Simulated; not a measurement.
# GaO2Cu, a composed functional: a self-consistent calculation at fixed positions

Program: an electronic-structure code (development build), plane waves with its own PAW datasets. The cell matches entry 1537363 of the Crystallography Open Database, at 1.009 times its volume per atom.

## Input

Lengths are in Å, energies in eV and positions fractional. Keys for the starting density, mixing and convergence are left out.

```yaml
crystal:
  lattice:
    - [5.98391414, 0.0, 0.0]
    - [5.21326704, 2.93752411, 0.0]
    - [5.21326704, 1.36767443, 2.5997128]
  atoms:
    - { symbol: Ga, position: [0.5, 0.5, 0.5] }
    - { symbol: O, position: [0.11, 0.11, 0.11] }
    - { symbol: O, position: [0.89, 0.89, 0.89] }
    - { symbol: Cu, position: [0.0, 0.0, 0.0] }
kpoints:
  mp_grid: { grid: [7, 7, 7], shift: [0.0, 0.0, 0.0] }
magnetization:
  spin_polarized: false
scf:
  occupations: { method: gaussian, width: 0.0101 }
  lower_state_search: "off"
hamiltonian:
  pseudopotentials: { kind: paw }
  xc: { exchange: { rpbe: 0.79, slater: 0.21 }, correlation: pbe }
basis:
  ecutwfc: 420
```

## Result

- Free energy: -11501.6227 eV per cell, -2875.4057 eV per atom (its zero depends on the PAW datasets)
- Energy extrapolated to zero smearing: -11501.6227 eV per cell
- Valence electrons: 44
- k-points at the start of the run: 44
- Spin: not polarised

Electrons near each atom are the smooth valence density's integral over a sphere (radii in Å: Ga 1.40, O 0.95, Cu 1.40). The spheres may overlap, only waves up to 11 Å⁻¹ are summed, and the values aren't ionic charges.

| Atom | Electrons |
|---|---|
| Ga 1 | 12.79 |
| O 2 | 5.75 |
| O 3 | 5.75 |
| Cu 4 | 18.76 |

Long-wave Fourier components of the smooth valence density, as its integral over the cell times exp(-iG·r), in electrons:

| h k l | d, Å | Re | Im |
|---|---|---|---|
| 1 1 1 | 5.721 | 0.69 | 0.00 |
| 2 2 2 | 2.861 | 18.4 | 0.00 |
| 0 0 1 | 2.600 | 11.4 | 0.00 |
| 0 1 0 | 2.600 | 11.4 | 0.00 |
| 1 0 0 | 2.600 | 11.4 | 0.00 |
| 1 1 0 | 2.515 | 22.9 | 0.00 |
| 0 1 1 | 2.515 | 22.9 | 0.00 |
| 1 0 1 | 2.515 | 22.9 | 0.00 |
| 1 1 2 | 2.242 | 13.5 | 0.00 |
| 1 2 1 | 2.242 | 13.5 | 0.00 |
| 2 1 1 | 2.242 | 13.5 | 0.00 |
| 1 2 2 | 2.088 | -1.51 | 0.00 |
| 2 2 1 | 2.088 | -1.51 | 0.00 |
| 2 1 2 | 2.088 | -1.51 | 0.00 |

This state isn't known to be the ground state.
